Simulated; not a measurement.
# Ce2In6, PBE: a self-consistent calculation at fixed positions

Program: an electronic-structure code (development build), plane waves with its own PAW datasets. The cell matches entry 2100455 of the Crystallography Open Database, at 0.966 times its volume per atom.

## Input

Lengths are in Å, energies in eV and positions fractional. Keys for the starting density, mixing and convergence are left out.

```yaml
crystal:
  lattice:
    - [4.63688841, 0.0, 0.0]
    - [0.0, 9.27377682, 0.0]
    - [0.0, 0.0, 4.63688841]
  atoms:
    - { symbol: Ce, position: [0.0, 0.0, 0.0], spin: 1.0 }
    - { symbol: Ce, position: [0.0, 0.5, 0.0], spin: -1.0 }
    - { symbol: In, position: [0.0, 0.25, 0.5] }
    - { symbol: In, position: [0.0, 0.75, 0.5] }
    - { symbol: In, position: [0.5, 0.0, 0.5] }
    - { symbol: In, position: [0.5, 0.5, 0.5] }
    - { symbol: In, position: [0.5, 0.25, 0.0] }
    - { symbol: In, position: [0.5, 0.75, 0.0] }
kpoints:
  mp_grid: { grid: [4, 2, 4], shift: [0.5, 0.5, 0.5] }
magnetization:
  spin_polarized: true
scf:
  occupations: { method: fermi_dirac }
hamiltonian:
  pseudopotentials: { kind: paw }
  xc: pbe
basis:
  ecutwfc: 420
```

## Result

- Free energy: -46741.6419 eV per cell, -5842.7052 eV per atom (its zero depends on the PAW datasets)
- Energy extrapolated to zero smearing: -46741.4537 eV per cell
- Valence electrons: 102
- k-points at the start of the run: 3
- Spin: collinear
- Total spin moment of the cell: about 0.0 μB

Electrons near each atom are the smooth valence density's integral over a sphere (radii in Å: Ce 1.40, In 1.40). The spheres may overlap, only waves up to 11 Å⁻¹ are summed, and the values aren't ionic charges. The spin moments are the program's own, from other spheres that don't overlap.

| Atom | Electrons | Spin moment, μB |
|---|---|---|
| Ce 1 | 9.40 | 0.70 |
| Ce 2 | 9.40 | -0.70 |
| In 3 | 11.49 | 0.00 |
| In 4 | 11.49 | 0.00 |
| In 5 | 11.49 | 0.01 |
| In 6 | 11.49 | -0.01 |
| In 7 | 11.49 | 0.00 |
| In 8 | 11.49 | 0.00 |

Long-wave Fourier components of the smooth valence density, as its integral over the cell times exp(-iG·r), in electrons:

| h k l | d, Å | Re | Im |
|---|---|---|---|
| 0 0 1 | 4.637 | -4.53 | 0.00 |
| 0 2 0 | 4.637 | -4.53 | 0.00 |
| 1 0 0 | 4.637 | -4.53 | 0.00 |
| 0 2 1 | 3.279 | -5.94 | 0.00 |
| 0 2 -1 | 3.279 | -5.94 | 0.00 |
| 1 0 1 | 3.279 | -5.94 | 0.00 |
| 1 0 -1 | 3.279 | -5.94 | 0.00 |
| 1 2 0 | 3.279 | -5.94 | 0.00 |
| 1 -2 0 | 3.279 | -5.94 | 0.00 |
| 1 2 1 | 2.677 | 47.8 | 0.00 |
| 1 2 -1 | 2.677 | 47.8 | 0.00 |
| 1 -2 1 | 2.677 | 47.8 | 0.00 |
| 1 -2 -1 | 2.677 | 47.8 | 0.00 |
| 0 0 2 | 2.318 | 39.6 | 0.00 |

This state isn't known to be the ground state. An open f shell has many self-consistent states, and a run often ends in a higher one.
